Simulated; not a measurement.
# RuTi, a composed functional: a self-consistent calculation at fixed positions

Program: an electronic-structure code (development build), plane waves with its own PAW datasets. The cell matches entry 1537946 of the Crystallography Open Database, at 0.973 times its volume per atom.

## Input

Lengths are in Å, energies in eV and positions fractional. Keys for the starting density, mixing and convergence are left out.

```yaml
crystal:
  lattice:
    - [3.042124, 0.0, 0.0]
    - [0.0, 3.042124, 0.0]
    - [0.0, 0.0, 3.042124]
  atoms:
    - { symbol: Ru, position: [0.0, 0.0, 0.0], spin: 2.0 }
    - { symbol: Ti, position: [0.5, 0.5, 0.5], spin: 1.0 }
kpoints:
  mp_grid: { grid: [4, 4, 4], shift: [0, 0, 0] }
magnetization:
  spin_polarized: true
scf:
  occupations: { method: fermi_dirac }
hamiltonian:
  pseudopotentials: { kind: paw }
  xc: { exchange: pbe, correlation: pbe, exx: { coeff: 0.284 } }
basis:
  ecutwfc: 420
```

## Result

The hybrid ran on the mesh above. Its free energy and density were then corrected to a 6×6×6 mesh, by adding the change that a PBE run showed between the two meshes.

- Free energy: -8381.2363 eV per cell, -4190.6182 eV per atom (its zero depends on the PAW datasets)
- Valence electrons: 28
- k-points at the start of the run: 10
- Spin: collinear
- Total spin moment of the cell: about 0.1 μB

Electrons near each atom are the smooth valence density's integral over a sphere (radii in Å: Ru 1.40, Ti 1.40). The spheres may overlap, only waves up to 11 Å⁻¹ are summed, and the values aren't ionic charges. The spin moments are the program's own, from other spheres that don't overlap.

| Atom | Electrons | Spin moment, μB |
|---|---|---|
| Ru 1 | 15.42 | -0.01 |
| Ti 2 | 11.22 | 0.02 |

Long-wave Fourier components of the smooth valence density, as its integral over the cell times exp(-iG·r), in electrons:

| h k l | d, Å | Re | Im |
|---|---|---|---|
| 0 0 1 | 3.042 | 2.49 | 0.00 |
| 0 1 0 | 3.042 | 2.49 | 0.00 |
| 1 0 0 | 3.042 | 2.49 | 0.00 |
| 0 1 1 | 2.151 | 11.6 | 0.00 |
| 0 1 -1 | 2.151 | 11.6 | 0.00 |
| 1 0 1 | 2.151 | 11.6 | 0.00 |
| 1 0 -1 | 2.151 | 11.6 | 0.00 |
| 1 1 0 | 2.151 | 11.6 | 0.00 |
| 1 -1 0 | 2.151 | 11.6 | 0.00 |
| 1 1 1 | 1.756 | 0.53 | 0.00 |
| 1 1 -1 | 1.756 | 0.53 | 0.00 |
| 1 -1 1 | 1.756 | 0.53 | 0.00 |
| 1 -1 -1 | 1.756 | 0.53 | 0.00 |
| 0 0 2 | 1.521 | 6.17 | 0.00 |

This state isn't known to be the ground state.
